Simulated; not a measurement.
# Rb2Cl6V2, r2SCAN: a self-consistent calculation at fixed positions

Program: an electronic-structure code (development build), plane waves with its own PAW datasets. The cell is a slab in vacuum. It was generated, and needn't be a real material.

## Input

Lengths are in Å, energies in eV and positions fractional. Keys for the starting density, mixing and convergence are left out.

```yaml
crystal:
  lattice:
    - [7.138616, 0.0, 0.0]
    - [-3.651565, -6.195036, 0.0]
    - [0.0, 0.0, 13.950893]
  atoms:
    - { symbol: Rb, position: [0.666712, 0.330457, 0.052747], spin: 0.0 }
    - { symbol: Rb, position: [0.330817, 0.66385, 0.265038], spin: 0.0 }
    - { symbol: Cl, position: [0.332935, 0.170169, 0.266576], spin: 0.0 }
    - { symbol: Cl, position: [0.162854, 0.837327, 0.054945], spin: 0.0 }
    - { symbol: Cl, position: [0.839817, 0.676967, 0.270325], spin: 0.0 }
    - { symbol: Cl, position: [0.668942, 0.827507, 0.053426], spin: 0.0 }
    - { symbol: Cl, position: [0.835386, 0.159962, 0.269567], spin: 0.0 }
    - { symbol: Cl, position: [0.154032, 0.317856, 0.054787], spin: 0.0 }
    - { symbol: V, position: [0.002177, 0.002094, 0.159986], spin: 2.0 }
    - { symbol: V, position: [0.006726, 0.003119, 0.371108], spin: -2.0 }
kpoints:
  mp_grid: { grid: [3, 3, 1], shift: [0.0, 0.5, 0.0] }
magnetization:
  spin_polarized: true
scf:
  occupations: { method: fermi_dirac }
hamiltonian:
  pseudopotentials: { kind: paw }
  xc: r2scan
basis:
  ecutwfc: 500
```

## Result

- Free energy: -18906.4623 eV per cell, -1890.6462 eV per atom (its zero depends on the PAW datasets)
- Energy extrapolated to zero smearing: -18906.3682 eV per cell
- Valence electrons: 86
- k-points at the start of the run: 5
- Spin: collinear
- Total spin moment of the cell: about -0.8 μB

Electrons near each atom are the smooth valence density's integral over a sphere (radii in Å: Rb 1.40, Cl 1.28, V 1.40). The spheres may overlap, only waves up to 11 Å⁻¹ are summed, and the values aren't ionic charges. The spin moments are the program's own, from other spheres that don't overlap.

| Atom | Electrons | Spin moment, μB |
|---|---|---|
| Rb 1 | 7.43 | 0.00 |
| Rb 2 | 7.43 | 0.00 |
| Cl 3 | 6.24 | 0.01 |
| Cl 4 | 6.20 | -0.01 |
| Cl 5 | 6.25 | 0.00 |
| Cl 6 | 6.20 | -0.01 |
| Cl 7 | 6.25 | 0.00 |
| Cl 8 | 6.21 | -0.01 |
| V 9 | 11.86 | 2.16 |
| V 10 | 11.78 | -2.60 |

Long-wave Fourier components of the smooth valence density, as its integral over the cell times exp(-iG·r), in electrons:

| h k l | d, Å | Re | Im |
|---|---|---|---|
| 0 0 1 | 13.951 | 22.7 | -58.2 |
| 0 0 2 | 6.975 | -10.6 | -9.71 |
| 1 -1 0 | 6.221 | 22.7 | -0.17 |
| 0 1 0 | 6.195 | 22.5 | -0.34 |
| 1 0 0 | 6.150 | 22.6 | -0.59 |
| 1 -1 1 | 5.682 | -1.01 | -18.1 |
| 1 -1 -1 | 5.682 | -2.24 | 16.7 |
| 0 1 1 | 5.662 | -1.13 | -18.1 |
| 0 1 -1 | 5.662 | -1.94 | 16.3 |
| 1 0 1 | 5.627 | -2.94 | -16.2 |
| 1 0 -1 | 5.627 | -0.38 | 18.4 |
| 0 0 3 | 4.650 | 16.9 | -6.13 |
| 1 -1 2 | 4.643 | -5.35 | -0.77 |
| 1 -1 -2 | 4.643 | -4.70 | -2.98 |

This state isn't known to be the ground state.
